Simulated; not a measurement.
# Ca3Sr4Ge4, a composed functional: a self-consistent calculation at fixed positions

Program: an electronic-structure code (development build), plane waves with its own PAW datasets. The cell is a crystal's, with a point defect. It was generated, and needn't be a real material.

## Input

Lengths are in Å, energies in eV and positions fractional. Keys for the starting density, mixing and convergence are left out.

```yaml
crystal:
  lattice:
    - [8.112454, -0.006102, -0.000187]
    - [-0.003717, 4.942734, 0.000713]
    - [-0.000212, 0.001322, 9.164546]
  atoms:
    - { symbol: Ca, position: [0.128375, 0.245739, 0.069041] }
    - { symbol: Ca, position: [0.358593, 0.783138, 0.583241] }
    - { symbol: Ca, position: [0.851533, 0.784571, 0.930678] }
    - { symbol: Sr, position: [0.036027, 0.276714, 0.689498] }
    - { symbol: Sr, position: [0.457256, 0.704971, 0.175268] }
    - { symbol: Sr, position: [0.51552, 0.247238, 0.81869] }
    - { symbol: Sr, position: [0.000931, 0.761963, 0.322452] }
    - { symbol: Ge, position: [0.271784, 0.273781, 0.400095] }
    - { symbol: Ge, position: [0.245811, 0.79679, 0.88414] }
    - { symbol: Ge, position: [0.74676, 0.191139, 0.098559] }
    - { symbol: Ge, position: [0.721257, 0.754866, 0.585448] }
kpoints:
  mp_grid: { grid: [3, 4, 2], shift: [0.0, 0.5, 0.5] }
magnetization:
  spin_polarized: false
scf:
  occupations: { method: fermi_dirac }
  lower_state_search: "off"
hamiltonian:
  pseudopotentials: { kind: paw }
  xc: { exchange: rpw86, correlation: pbe }
basis:
  ecutwfc: 420
```

## Result

- Free energy: -37144.0183 eV per cell, -3376.7289 eV per atom (its zero depends on the PAW datasets)
- Energy extrapolated to zero smearing: -37143.8716 eV per cell
- Valence electrons: 126
- k-points at the start of the run: 12
- Spin: not polarised

Electrons near each atom are the smooth valence density's integral over a sphere (radii in Å: Ca 1.40, Sr 1.40, Ge 1.40). The spheres may overlap, only waves up to 11 Å⁻¹ are summed, and the values aren't ionic charges.

| Atom | Electrons |
|---|---|
| Ca 1 | 8.49 |
| Ca 2 | 8.51 |
| Ca 3 | 8.53 |
| Sr 4 | 8.01 |
| Sr 5 | 7.99 |
| Sr 6 | 8.04 |
| Sr 7 | 8.00 |
| Ge 8 | 12.85 |
| Ge 9 | 12.96 |
| Ge 10 | 12.86 |
| Ge 11 | 12.70 |

Long-wave Fourier components of the smooth valence density, as its integral over the cell times exp(-iG·r), in electrons:

| h k l | d, Å | Re | Im |
|---|---|---|---|
| 0 0 1 | 9.165 | 7.77 | 5.12 |
| 1 0 0 | 8.112 | 1.89 | -9.76 |
| 1 0 -1 | 6.075 | 5.68 | 9.59 |
| 1 0 1 | 6.074 | 3.71 | 3.59 |
| 0 1 0 | 4.943 | 7.48 | 7.49 |
| 0 0 2 | 4.582 | 10.5 | -4.40 |
| 0 1 1 | 4.351 | -5.95 | -5.14 |
| 0 1 -1 | 4.350 | 19.6 | -10.3 |
| 1 -1 0 | 4.224 | 6.47 | 8.01 |
| 1 1 0 | 4.218 | -3.79 | -0.93 |
| 2 0 0 | 4.056 | -24.9 | 3.65 |
| 1 0 -2 | 3.990 | -25.5 | -1.39 |
| 1 0 2 | 3.990 | 28.4 | 8.36 |
| 1 -1 -1 | 3.836 | -24.7 | 3.17 |

This state isn't known to be the ground state.
